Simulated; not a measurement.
# Cr4F8, r2SCAN: a self-consistent calculation at fixed positions

Program: an electronic-structure code (development build), plane waves with its own PAW datasets. The cell matches entry 9009095 of the Crystallography Open Database, at 0.960 times its volume per atom.

## Input

Lengths are in Å, energies in eV and positions fractional. Keys for the starting density, mixing and convergence are left out.

```yaml
crystal:
  lattice:
    - [4.6685557, 4.6547434, 0.0]
    - [-0.39146017, 4.6547434, 3.43577877]
    - [4.27709553, 0.0, 3.43577877]
  atoms:
    - { symbol: Cr, position: [0.0, 0.0, 0.0] }
    - { symbol: Cr, position: [0.5, 0.5, 0.5] }
    - { symbol: Cr, position: [0.25, 0.25, 0.25] }
    - { symbol: Cr, position: [0.75, 0.75, 0.75] }
    - { symbol: F, position: [0.275, 0.022, 0.022] }
    - { symbol: F, position: [0.775, 0.522, 0.522] }
    - { symbol: F, position: [0.272, 0.525, 0.931] }
    - { symbol: F, position: [0.772, 0.025, 0.431] }
    - { symbol: F, position: [0.225, 0.478, 0.478] }
    - { symbol: F, position: [0.725, 0.978, 0.978] }
    - { symbol: F, position: [0.228, 0.975, 0.569] }
    - { symbol: F, position: [0.728, 0.475, 0.069] }
kpoints:
  mp_grid: { grid: [4, 4, 4], shift: [0.5, 0.5, 0.0] }
magnetization:
  spin_polarized: true
scf:
  occupations: { method: fermi_dirac }
hamiltonian:
  pseudopotentials: { kind: paw }
  xc: r2scan
basis:
  ecutwfc: 500
```

## Result

- Free energy: -20018.0361 eV per cell, -1668.1697 eV per atom (its zero depends on the PAW datasets)
- Energy extrapolated to zero smearing: -20018.0355 eV per cell
- Valence electrons: 112
- k-points at the start of the run: 32 (the crystal's symmetry wasn't imposed)
- Spin: collinear
- Total spin moment of the cell: about 16.0 μB

Electrons near each atom are the smooth valence density's integral over a sphere (radii in Å: Cr 1.40, F 0.96). The spheres may overlap, only waves up to 11 Å⁻¹ are summed, and the values aren't ionic charges. The spin moments are the program's own, from other spheres that don't overlap.

| Atom | Electrons | Spin moment, μB |
|---|---|---|
| Cr 1 | 13.49 | 3.08 |
| Cr 2 | 13.49 | 3.08 |
| Cr 3 | 13.49 | 3.08 |
| Cr 4 | 13.49 | 3.08 |
| F 5 | 6.79 | 0.04 |
| F 6 | 6.79 | 0.04 |
| F 7 | 6.79 | 0.04 |
| F 8 | 6.79 | 0.04 |
| F 9 | 6.79 | 0.04 |
| F 10 | 6.79 | 0.04 |
| F 11 | 6.79 | 0.04 |
| F 12 | 6.79 | 0.04 |

Long-wave Fourier components of the smooth valence density, as its integral over the cell times exp(-iG·r), in electrons:

| h k l | d, Å | Re | Im |
|---|---|---|---|
| 0 1 -1 | 3.286 | 43.2 | 0.00 |
| 2 1 1 | 3.286 | 43.2 | 0.00 |
| 1 -1 0 | 2.924 | 35.9 | 0.00 |
| 1 0 -1 | 2.764 | 23.8 | 0.00 |
| 1 2 1 | 2.764 | 23.8 | 0.00 |
| 1 1 2 | 2.623 | 12.5 | 0.00 |
| 0 2 0 | 2.476 | 37.1 | 0.00 |
| 2 0 0 | 2.476 | -37.1 | 0.00 |
| 2 2 0 | 2.327 | 0.60 | 0.00 |
| 2 0 2 | 2.319 | 0.58 | 0.00 |
| 0 0 2 | 2.285 | 29.5 | 0.00 |
| 2 2 2 | 2.285 | -29.5 | 0.00 |
| 1 2 -1 | 2.080 | -18.0 | 0.00 |
| 3 2 1 | 2.080 | 18.0 | 0.00 |

This state isn't known to be the ground state.
